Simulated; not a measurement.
# HoS2Rb, PBE: a self-consistent calculation at fixed positions

Program: an electronic-structure code (development build), plane waves with its own PAW datasets. The cell is disordered. It was generated, and needn't be a real material.

## Input

Lengths are in Å, energies in eV and positions fractional. Keys for the starting density, mixing and convergence are left out.

```yaml
crystal:
  lattice:
    - [4.390457, 0.366045, -0.124427]
    - [0.136194, 4.749704, -0.097906]
    - [-0.434524, -0.003175, 5.729962]
  atoms:
    - { symbol: Ho, position: [0.080542, 0.720616, 0.245318] }
    - { symbol: S, position: [0.111691, 0.22642, 0.520765] }
    - { symbol: S, position: [0.59498, 0.92857, 0.510889] }
    - { symbol: Rb, position: [0.530177, 0.212762, 0.973712] }
kpoints:
  mp_grid: { grid: [4, 4, 3], shift: [0.5, 0.5, 0.0] }
magnetization:
  spin_polarized: false
scf:
  occupations: { method: fermi_dirac }
  lower_state_search: "off"
hamiltonian:
  pseudopotentials: { kind: paw }
  xc: pbe
basis:
  ecutwfc: 420
```

## Result

- Free energy: -16390.2589 eV per cell, -4097.5647 eV per atom (its zero depends on the PAW datasets)
- Energy extrapolated to zero smearing: -16389.8968 eV per cell
- Valence electrons: 42
- k-points at the start of the run: 24
- Spin: not polarised

Electrons near each atom are the smooth valence density's integral over a sphere (radii in Å: Ho 1.40, S 1.32, Rb 1.40). The spheres may overlap, only waves up to 11 Å⁻¹ are summed, and the values aren't ionic charges.

| Atom | Electrons |
|---|---|
| Ho 1 | 18.98 |
| S 2 | 5.23 |
| S 3 | 5.25 |
| Rb 4 | 7.51 |

Long-wave Fourier components of the smooth valence density, as its integral over the cell times exp(-iG·r), in electrons:

| h k l | d, Å | Re | Im |
|---|---|---|---|
| 0 0 1 | 5.715 | -2.56 | -16.0 |
| 0 1 0 | 4.722 | 2.90 | 8.26 |
| 1 0 0 | 4.357 | 8.30 | -7.20 |
| 0 1 -1 | 3.662 | -18.7 | -5.89 |
| 1 0 -1 | 3.648 | 3.01 | 15.1 |
| 0 1 1 | 3.619 | 13.7 | 0.57 |
| 1 1 0 | 3.394 | -0.40 | 16.5 |
| 1 0 1 | 3.307 | -11.0 | -12.4 |
| 1 -1 0 | 3.039 | -9.80 | -10.2 |
| 1 1 -1 | 3.038 | -8.68 | 11.1 |
| 0 0 2 | 2.858 | -5.15 | -0.42 |
| 1 1 1 | 2.812 | 15.4 | 1.31 |
| 1 -1 -1 | 2.757 | 7.33 | -15.2 |
| 1 -1 1 | 2.616 | -11.4 | 1.39 |

This state isn't known to be the ground state.
